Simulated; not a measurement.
# ErPt3, PBE: a self-consistent calculation at fixed positions

Program: an electronic-structure code (development build), plane waves with its own PAW datasets. The cell is a known structure type with other elements put in, then strained and with its atoms displaced. It was generated, and needn't be a real material.

## Input

Lengths are in Å, energies in eV and positions fractional. Keys for the starting density, mixing and convergence are left out.

```yaml
crystal:
  lattice:
    - [4.046579, -0.003508, 0.017698]
    - [-0.003508, 4.000277, -0.008665]
    - [0.017698, -0.008665, 4.019165]
  atoms:
    - { symbol: Er, position: [0.952387, 0.996581, 0.005746] }
    - { symbol: Pt, position: [0.963584, 0.495357, 0.477634] }
    - { symbol: Pt, position: [0.487138, 0.992863, 0.515379] }
    - { symbol: Pt, position: [0.495336, 0.482113, 0.017433] }
kpoints:
  mp_grid: { grid: [5, 5, 5], shift: [0.5, 0.0, 0.0] }
magnetization:
  spin_polarized: false
scf:
  occupations: { method: fermi_dirac }
  lower_state_search: "off"
hamiltonian:
  pseudopotentials: { kind: paw }
  xc: pbe
basis:
  ecutwfc: 420
```

## Result

- Free energy: -49657.7701 eV per cell, -12414.4425 eV per atom (its zero depends on the PAW datasets)
- Energy extrapolated to zero smearing: -49657.4333 eV per cell
- Valence electrons: 76
- k-points at the start of the run: 63
- Spin: not polarised

Electrons near each atom are the smooth valence density's integral over a sphere (radii in Å: Er 1.40, Pt 1.40). The spheres may overlap, only waves up to 11 Å⁻¹ are summed, and the values aren't ionic charges.

| Atom | Electrons |
|---|---|
| Er 1 | 20.41 |
| Pt 2 | 17.12 |
| Pt 3 | 17.10 |
| Pt 4 | 17.13 |

Long-wave Fourier components of the smooth valence density, as its integral over the cell times exp(-iG·r), in electrons:

| h k l | d, Å | Re | Im |
|---|---|---|---|
| 1 0 0 | 4.046 | 2.56 | 6.64 |
| 0 0 1 | 4.019 | 3.73 | -2.68 |
| 0 1 0 | 4.000 | 3.71 | -0.93 |
| 1 0 1 | 2.864 | 3.94 | 0.58 |
| 1 -1 0 | 2.847 | 3.33 | 0.58 |
| 1 1 0 | 2.842 | 3.30 | 1.96 |
| 0 1 -1 | 2.841 | 3.96 | -4.07 |
| 1 0 -1 | 2.839 | 2.89 | 4.12 |
| 0 1 1 | 2.829 | 3.56 | 2.03 |
| 1 -1 1 | 2.333 | 35.2 | 3.50 |
| 1 1 1 | 2.324 | 34.9 | 6.95 |
| 1 1 -1 | 2.317 | 34.7 | 8.82 |
| 1 -1 -1 | 2.313 | 35.2 | 5.37 |
| 2 0 0 | 2.023 | 27.2 | 10.1 |

This state isn't known to be the ground state.
